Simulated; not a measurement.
# Sr2F2Zn2P2, r2SCAN: a self-consistent calculation at fixed positions

Program: an electronic-structure code (development build), plane waves with its own PAW datasets. The cell is strained, with displaced atoms. It was generated, and needn't be a real material.

## Input

Lengths are in Å, energies in eV and positions fractional. Keys for the starting density, mixing and convergence are left out.

```yaml
crystal:
  lattice:
    - [4.100817, 0.000687, 0.013081]
    - [0.000687, 4.086714, -0.006563]
    - [0.029238, -0.01467, 9.154941]
  atoms:
    - { symbol: Sr, position: [0.287333, 0.236309, 0.310716] }
    - { symbol: Sr, position: [0.732033, 0.795235, 0.665717] }
    - { symbol: F, position: [0.206093, 0.706717, 0.507327] }
    - { symbol: F, position: [0.644618, 0.20182, 0.457848] }
    - { symbol: Zn, position: [0.202268, 0.741915, 0.9828] }
    - { symbol: Zn, position: [0.838021, 0.283681, 0.989161] }
    - { symbol: P, position: [0.805754, 0.770123, 0.15493] }
    - { symbol: P, position: [0.216711, 0.267716, 0.842692] }
kpoints:
  mp_grid: { grid: [5, 5, 2], shift: [0.0, 0.5, 0.0] }
magnetization:
  spin_polarized: false
scf:
  occupations: { method: fermi_dirac }
  lower_state_search: "off"
hamiltonian:
  pseudopotentials: { kind: paw }
  xc: r2scan
basis:
  ecutwfc: 500
```

## Result

- Free energy: -16908.1247 eV per cell, -2113.5156 eV per atom (its zero depends on the PAW datasets)
- Energy extrapolated to zero smearing: -16908.1246 eV per cell
- Valence electrons: 68
- k-points at the start of the run: 26
- Spin: not polarised

Electrons near each atom are the smooth valence density's integral over a sphere (radii in Å: Sr 1.40, F 0.96, Zn 1.40, P 1.39). The spheres may overlap, only waves up to 11 Å⁻¹ are summed, and the values aren't ionic charges.

| Atom | Electrons |
|---|---|
| Sr 1 | 8.21 |
| Sr 2 | 7.96 |
| F 3 | 6.72 |
| F 4 | 6.79 |
| Zn 5 | 11.58 |
| Zn 6 | 11.68 |
| P 7 | 4.61 |
| P 8 | 4.86 |

Long-wave Fourier components of the smooth valence density, as its integral over the cell times exp(-iG·r), in electrons:

| h k l | d, Å | Re | Im |
|---|---|---|---|
| 0 0 1 | 9.155 | 6.47 | -0.08 |
| 0 0 2 | 4.577 | 21.0 | 4.94 |
| 1 0 0 | 4.101 | 5.38 | -2.18 |
| 0 1 0 | 4.087 | -0.02 | 0.00 |
| 1 0 1 | 3.751 | 7.47 | 1.57 |
| 0 1 -1 | 3.736 | 4.29 | -0.36 |
| 1 0 -1 | 3.734 | 15.1 | -2.58 |
| 0 1 1 | 3.727 | -11.3 | -1.06 |
| 1 0 2 | 3.064 | 14.8 | -2.46 |
| 0 1 -2 | 3.053 | -16.5 | 2.78 |
| 0 0 3 | 3.052 | 12.1 | 3.16 |
| 1 0 -2 | 3.045 | -2.50 | 0.07 |
| 0 1 2 | 3.044 | 10.0 | 1.48 |
| 1 1 0 | 2.895 | 9.46 | 6.48 |

This state isn't known to be the ground state.
